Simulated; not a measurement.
# AuZr2Sb3, r2SCAN: a self-consistent calculation at fixed positions

Program: an electronic-structure code (development build), plane waves with its own PAW datasets. The cell is a known structure type with other elements put in, then strained and with its atoms displaced. It was generated, and needn't be a real material.

## Input

Lengths are in Å, energies in eV and positions fractional. Keys for the starting density, mixing and convergence are left out.

```yaml
crystal:
  lattice:
    - [4.021309, -0.0047, 0.064962]
    - [-0.0047, 3.907622, 0.013489]
    - [0.143382, 0.029773, 9.413013]
  atoms:
    - { symbol: Au, position: [0.99214, 0.940499, 0.976938] }
    - { symbol: Zr, position: [0.897629, 0.431335, 0.730293] }
    - { symbol: Zr, position: [0.571997, 0.961101, 0.266248] }
    - { symbol: Sb, position: [0.455273, 0.482479, 0.993138] }
    - { symbol: Sb, position: [0.985657, 0.442745, 0.367631] }
    - { symbol: Sb, position: [0.445092, 0.975059, 0.600492] }
kpoints:
  mp_grid: { grid: [5, 5, 2], shift: [0.0, 0.0, 0.5] }
magnetization:
  spin_polarized: false
scf:
  occupations: { method: gaussian, width: 0.1851 }
  lower_state_search: "off"
hamiltonian:
  pseudopotentials: { kind: paw }
  xc: r2scan
basis:
  ecutwfc: 500
```

## Result

- Free energy: -41053.4759 eV per cell, -6842.2460 eV per atom (its zero depends on the PAW datasets)
- Energy extrapolated to zero smearing: -41053.4464 eV per cell
- Valence electrons: 88
- k-points at the start of the run: 25
- Spin: not polarised

Electrons near each atom are the smooth valence density's integral over a sphere (radii in Å: Au 1.40, Zr 1.40, Sb 1.40). The spheres may overlap, only waves up to 11 Å⁻¹ are summed, and the values aren't ionic charges.

| Atom | Electrons |
|---|---|
| Au 1 | 17.98 |
| Zr 2 | 9.84 |
| Zr 3 | 9.91 |
| Sb 4 | 13.21 |
| Sb 5 | 13.26 |
| Sb 6 | 13.18 |

Long-wave Fourier components of the smooth valence density, as its integral over the cell times exp(-iG·r), in electrons:

| h k l | d, Å | Re | Im |
|---|---|---|---|
| 0 0 1 | 9.409 | 8.53 | 1.09 |
| 0 0 2 | 4.705 | 12.1 | 5.61 |
| 1 0 0 | 4.020 | 3.67 | 3.05 |
| 0 1 0 | 3.908 | 3.54 | 0.53 |
| 1 0 1 | 3.739 | 6.15 | -0.57 |
| 1 0 -1 | 3.655 | 2.81 | -1.07 |
| 0 1 1 | 3.617 | 1.01 | 6.38 |
| 0 1 -1 | 3.600 | 0.30 | 3.76 |
| 0 0 3 | 3.136 | 34.7 | 9.66 |
| 1 0 2 | 3.105 | -3.41 | 8.54 |
| 0 1 2 | 3.016 | 7.15 | -6.98 |
| 1 0 -2 | 3.010 | 3.36 | -26.1 |
| 0 1 -2 | 2.996 | 2.33 | 16.7 |
| 1 -1 0 | 2.805 | -6.89 | 0.84 |

This state isn't known to be the ground state.
